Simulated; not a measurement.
# S4Sn4, revPBE: a self-consistent calculation at fixed positions

Program: an electronic-structure code (development build), plane waves with its own PAW datasets. The cell is strained, with displaced atoms. It was generated, and needn't be a real material.

## Input

Lengths are in Å, energies in eV and positions fractional. Keys for the starting density, mixing and convergence are left out.

```yaml
crystal:
  lattice:
    - [4.397396, -0.146279, 0.008038]
    - [-0.396099, 11.440056, 0.060904]
    - [0.007811, 0.021856, 4.152918]
  atoms:
    - { symbol: S, position: [0.528097, 0.834903, 0.348304] }
    - { symbol: S, position: [0.546069, 0.139, 0.76084] }
    - { symbol: S, position: [0.994112, 0.682394, 0.71304] }
    - { symbol: S, position: [0.07895, 0.342387, 0.288011] }
    - { symbol: Sn, position: [0.078554, 0.126355, 0.219262] }
    - { symbol: Sn, position: [0.923787, 0.897404, 0.699357] }
    - { symbol: Sn, position: [0.572821, 0.372483, 0.78575] }
    - { symbol: Sn, position: [0.459483, 0.594445, 0.283573] }
kpoints:
  mp_grid: { grid: [4, 2, 4], shift: [0.5, 0.5, 0.5] }
magnetization:
  spin_polarized: false
scf:
  occupations: { method: fermi_dirac }
  lower_state_search: "off"
hamiltonian:
  pseudopotentials: { kind: paw }
  xc: revpbe
basis:
  ecutwfc: 420
```

## Result

- Free energy: -27741.3829 eV per cell, -3467.6729 eV per atom (its zero depends on the PAW datasets)
- Energy extrapolated to zero smearing: -27741.3762 eV per cell
- Valence electrons: 80
- k-points at the start of the run: 16
- Spin: not polarised

Electrons near each atom are the smooth valence density's integral over a sphere (radii in Å: S 1.32, Sn 1.40). The spheres may overlap, only waves up to 11 Å⁻¹ are summed, and the values aren't ionic charges.

| Atom | Electrons |
|---|---|
| S 1 | 5.32 |
| S 2 | 5.21 |
| S 3 | 5.21 |
| S 4 | 5.27 |
| Sn 5 | 12.06 |
| Sn 6 | 12.21 |
| Sn 7 | 11.98 |
| Sn 8 | 11.93 |

Long-wave Fourier components of the smooth valence density, as its integral over the cell times exp(-iG·r), in electrons:

| h k l | d, Å | Re | Im |
|---|---|---|---|
| 0 1 0 | 11.420 | 0.81 | -2.58 |
| 0 2 0 | 5.710 | -1.21 | 0.66 |
| 1 0 0 | 4.390 | -1.19 | 1.94 |
| 1 -1 0 | 4.194 | 23.1 | 1.05 |
| 0 0 1 | 4.153 | -4.92 | 0.40 |
| 1 1 0 | 4.007 | 16.7 | 1.66 |
| 0 1 1 | 3.916 | -2.18 | -4.65 |
| 0 1 -1 | 3.889 | 0.09 | -11.2 |
| 0 3 0 | 3.807 | -0.97 | 1.94 |
| 1 -2 0 | 3.600 | 10.5 | 0.18 |
| 0 2 1 | 3.376 | -22.8 | -3.75 |
| 1 2 0 | 3.371 | -14.2 | 0.45 |
| 0 2 -1 | 3.341 | 23.0 | -1.46 |
| 1 0 1 | 3.023 | -15.2 | -0.33 |

This state isn't known to be the ground state.
